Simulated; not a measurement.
# NiTh, PBEsol: a self-consistent calculation at fixed positions

Program: an electronic-structure code (development build), plane waves with its own PAW datasets. The cell is a known structure type with other elements put in, at an estimated volume. It was generated, and needn't be a real material.

## Input

Lengths are in Å, energies in eV and positions fractional. Keys for the starting density, mixing and convergence are left out.

```yaml
crystal:
  lattice:
    - [3.590742, 0.0, 0.0]
    - [0.0, 3.590742, 0.0]
    - [0.0, 0.0, 3.590742]
  atoms:
    - { symbol: Ni, position: [0.0, 0.0, 0.0] }
    - { symbol: Th, position: [0.5, 0.5, 0.5] }
kpoints:
  mp_grid: { grid: [5, 5, 5], shift: [0.0, 0.0, 0.0] }
magnetization:
  spin_polarized: false
scf:
  occupations: { method: fermi_dirac }
  lower_state_search: "off"
hamiltonian:
  pseudopotentials: { kind: paw }
  xc: pbesol
basis:
  ecutwfc: 420
```

## Result

- Free energy: -18861.3836 eV per cell, -9430.6918 eV per atom (its zero depends on the PAW datasets)
- Energy extrapolated to zero smearing: -18861.3446 eV per cell
- Valence electrons: 30
- k-points at the start of the run: 10
- Spin: not polarised

Electrons near each atom are the smooth valence density's integral over a sphere (radii in Å: Ni 1.38, Th 1.40). The spheres may overlap, only waves up to 11 Å⁻¹ are summed, and the values aren't ionic charges.

| Atom | Electrons |
|---|---|
| Ni 1 | 17.47 |
| Th 2 | 8.60 |

Long-wave Fourier components of the smooth valence density, as the integral over the cell of the density times exp(-iG·r), in electrons:

| h k l | d, Å | Re | Im |
|---|---|---|---|
| 0 0 1 | 3.591 | 9.53 | 0.00 |
| 0 1 0 | 3.591 | 9.53 | 0.00 |
| 1 0 0 | 3.591 | 9.53 | 0.00 |
| 0 1 1 | 2.539 | 14.9 | 0.00 |
| 0 1 -1 | 2.539 | 14.9 | 0.00 |
| 1 0 1 | 2.539 | 14.9 | 0.00 |
| 1 0 -1 | 2.539 | 14.9 | 0.00 |
| 1 1 0 | 2.539 | 14.9 | 0.00 |
| 1 -1 0 | 2.539 | 14.9 | 0.00 |
| 1 1 1 | 2.073 | 9.38 | 0.00 |
| 1 1 -1 | 2.073 | 9.38 | 0.00 |
| 1 -1 1 | 2.073 | 9.38 | 0.00 |
| 1 -1 -1 | 2.073 | 9.38 | 0.00 |
| 0 0 2 | 1.795 | 9.97 | 0.00 |

This state isn't known to be the ground state. Spin polarisation was switched off, and a magnetic state may lie much lower.
